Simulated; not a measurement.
# O4K2F2S2, r2SCAN: a self-consistent calculation at fixed positions

Program: an electronic-structure code (development build), plane waves with its own PAW datasets. The cell is strained, with displaced atoms. It was generated, and needn't be a real material.

## Input

Lengths are in Å, energies in eV and positions fractional. Keys for the starting density, mixing and convergence are left out.

```yaml
crystal:
  lattice:
    - [7.230726, -0.022308, -0.101033]
    - [-0.018146, 5.766222, -0.022648]
    - [-1.537649, -0.013199, 4.61291]
  atoms:
    - { symbol: O, position: [0.697667, 0.049777, 0.376637] }
    - { symbol: O, position: [0.311038, 0.530185, 0.686587] }
    - { symbol: O, position: [0.30916, 0.969709, 0.663892] }
    - { symbol: O, position: [0.680022, 0.450138, 0.325429] }
    - { symbol: K, position: [0.276219, 0.262512, 0.148956] }
    - { symbol: K, position: [0.715534, 0.74948, 0.85685] }
    - { symbol: F, position: [0.884647, 0.247307, 0.757924] }
    - { symbol: F, position: [0.124694, 0.759976, 0.2366] }
    - { symbol: S, position: [0.817604, 0.239809, 0.428427] }
    - { symbol: S, position: [0.159481, 0.755019, 0.56356] }
kpoints:
  mp_grid: { grid: [3, 3, 4], shift: [0.0, 0.0, 0.0] }
magnetization:
  spin_polarized: false
scf:
  occupations: { method: tetrahedron }
  lower_state_search: "off"
hamiltonian:
  pseudopotentials: { kind: paw }
  xc: r2scan
basis:
  ecutwfc: 500
```

## Result

- Free energy: -8790.4868 eV per cell, -879.0487 eV per atom (its zero depends on the PAW datasets)
- Valence electrons: 68
- k-points at the start of the run: 19
- Spin: not polarised

Electrons near each atom are the smooth valence density's integral over a sphere (radii in Å: O 0.95, K 1.40, F 0.96, S 1.32). The spheres may overlap, only waves up to 11 Å⁻¹ are summed, and the values aren't ionic charges.

| Atom | Electrons |
|---|---|
| O 1 | 6.12 |
| O 2 | 5.65 |
| O 3 | 5.74 |
| O 4 | 5.83 |
| K 5 | 7.80 |
| K 6 | 7.79 |
| F 7 | 6.92 |
| F 8 | 6.89 |
| S 9 | 9.14 |
| S 10 | 7.37 |

Long-wave Fourier components of the smooth valence density, as its integral over the cell times exp(-iG·r), in electrons:

| h k l | d, Å | Re | Im |
|---|---|---|---|
| 1 0 0 | 6.827 | 2.73 | -0.10 |
| 0 1 0 | 5.766 | 0.27 | -1.42 |
| 0 0 1 | 4.591 | -9.44 | 0.68 |
| 1 0 -1 | 4.570 | -1.19 | -1.42 |
| 1 -1 0 | 4.424 | -5.73 | 0.30 |
| 1 1 0 | 4.387 | 8.13 | 0.81 |
| 0 1 -1 | 3.606 | 1.98 | 0.65 |
| 1 1 -1 | 3.586 | -22.8 | 0.51 |
| 1 -1 -1 | 3.578 | 25.1 | 0.10 |
| 0 1 1 | 3.578 | -6.65 | 1.92 |
| 2 0 0 | 3.414 | -26.5 | -1.00 |
| 1 0 1 | 3.335 | 1.14 | -1.52 |
| 2 0 -1 | 3.311 | 20.6 | 0.19 |
| 2 -1 0 | 2.949 | -15.4 | -0.56 |

This state isn't known to be the ground state.
